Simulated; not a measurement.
# LiHgTi4Cd4, a composed functional: a self-consistent calculation at fixed positions

Program: an electronic-structure code (development build), plane waves with its own PAW datasets. The cell is a stack of two films. It was generated, and needn't be a real material.

## Input

Lengths are in Å, energies in eV and positions fractional. Keys for the starting density, mixing and convergence are left out.

```yaml
crystal:
  lattice:
    - [3.065834, 0.003644, -0.003701]
    - [-0.003644, -3.085113, -0.01205]
    - [-0.023741, 0.077294, 19.609403]
  atoms:
    - { symbol: Li, position: [0.584812, 0.123811, 0.054785], spin: 0.0 }
    - { symbol: Hg, position: [0.043975, 0.676465, 0.141588], spin: 0.0 }
    - { symbol: Ti, position: [0.291742, 0.663558, 0.549505], spin: 1.0 }
    - { symbol: Ti, position: [0.271795, 0.68115, 0.945219], spin: -1.0 }
    - { symbol: Ti, position: [0.748076, 0.109179, 0.455126], spin: 1.0 }
    - { symbol: Ti, position: [0.816354, 0.182502, 0.867896], spin: -1.0 }
    - { symbol: Cd, position: [0.263202, 0.613339, 0.357094], spin: 0.0 }
    - { symbol: Cd, position: [0.316914, 0.652446, 0.760968], spin: 0.0 }
    - { symbol: Cd, position: [0.814074, 0.129985, 0.254679], spin: 0.0 }
    - { symbol: Cd, position: [0.766994, 0.160916, 0.645435], spin: 0.0 }
kpoints:
  mp_grid: { grid: [6, 6, 1], shift: [0.0, 0.5, 0.5] }
magnetization:
  spin_polarized: true
scf:
  occupations: { method: fermi_dirac }
hamiltonian:
  pseudopotentials: { kind: paw }
  xc: { exchange: r2scan, correlation: pbesol }
basis:
  ecutwfc: 500
```

## Result

- Free energy: -57186.1644 eV per cell, -5718.6164 eV per atom (its zero depends on the PAW datasets)
- Energy extrapolated to zero smearing: -57186.0523 eV per cell
- Valence electrons: 151
- k-points at the start of the run: 18
- Spin: collinear, with every site's spin moment under 0.01 μB

Electrons near each atom are the smooth valence density's integral over a sphere (radii in Å: Li 1.40, Hg 1.40, Ti 1.40, Cd 1.40). The spheres may overlap, only waves up to 11 Å⁻¹ are summed, and the values aren't ionic charges.

| Atom | Electrons |
|---|---|
| Li 1 | 2.83 |
| Hg 2 | 18.71 |
| Ti 3 | 10.84 |
| Ti 4 | 10.90 |
| Ti 5 | 10.82 |
| Ti 6 | 10.96 |
| Cd 7 | 18.96 |
| Cd 8 | 18.83 |
| Cd 9 | 18.86 |
| Cd 10 | 18.91 |

Long-wave Fourier components of the smooth valence density, as its integral over the cell times exp(-iG·r), in electrons:

| h k l | d, Å | Re | Im |
|---|---|---|---|
| 0 0 1 | 19.609 | -11.9 | -3.13 |
| 0 0 2 | 9.805 | -22.4 | 1.47 |
| 0 0 3 | 6.536 | -0.05 | 5.28 |
| 0 0 4 | 4.902 | -12.0 | 6.15 |
| 0 0 5 | 3.922 | -3.40 | 12.8 |
| 0 0 6 | 3.268 | -6.26 | 16.0 |
| 0 1 0 | 3.085 | -4.12 | 10.3 |
| 1 0 0 | 3.066 | 10.8 | -2.73 |
| 0 1 -1 | 3.051 | -6.73 | 9.61 |
| 0 1 1 | 3.044 | -0.86 | 7.70 |
| 1 0 -1 | 3.030 | 5.51 | 11.6 |
| 1 0 1 | 3.028 | 11.3 | -21.3 |
| 0 1 -2 | 2.949 | 2.26 | 9.76 |
| 0 1 2 | 2.936 | -1.80 | -3.35 |

This state isn't known to be the ground state.
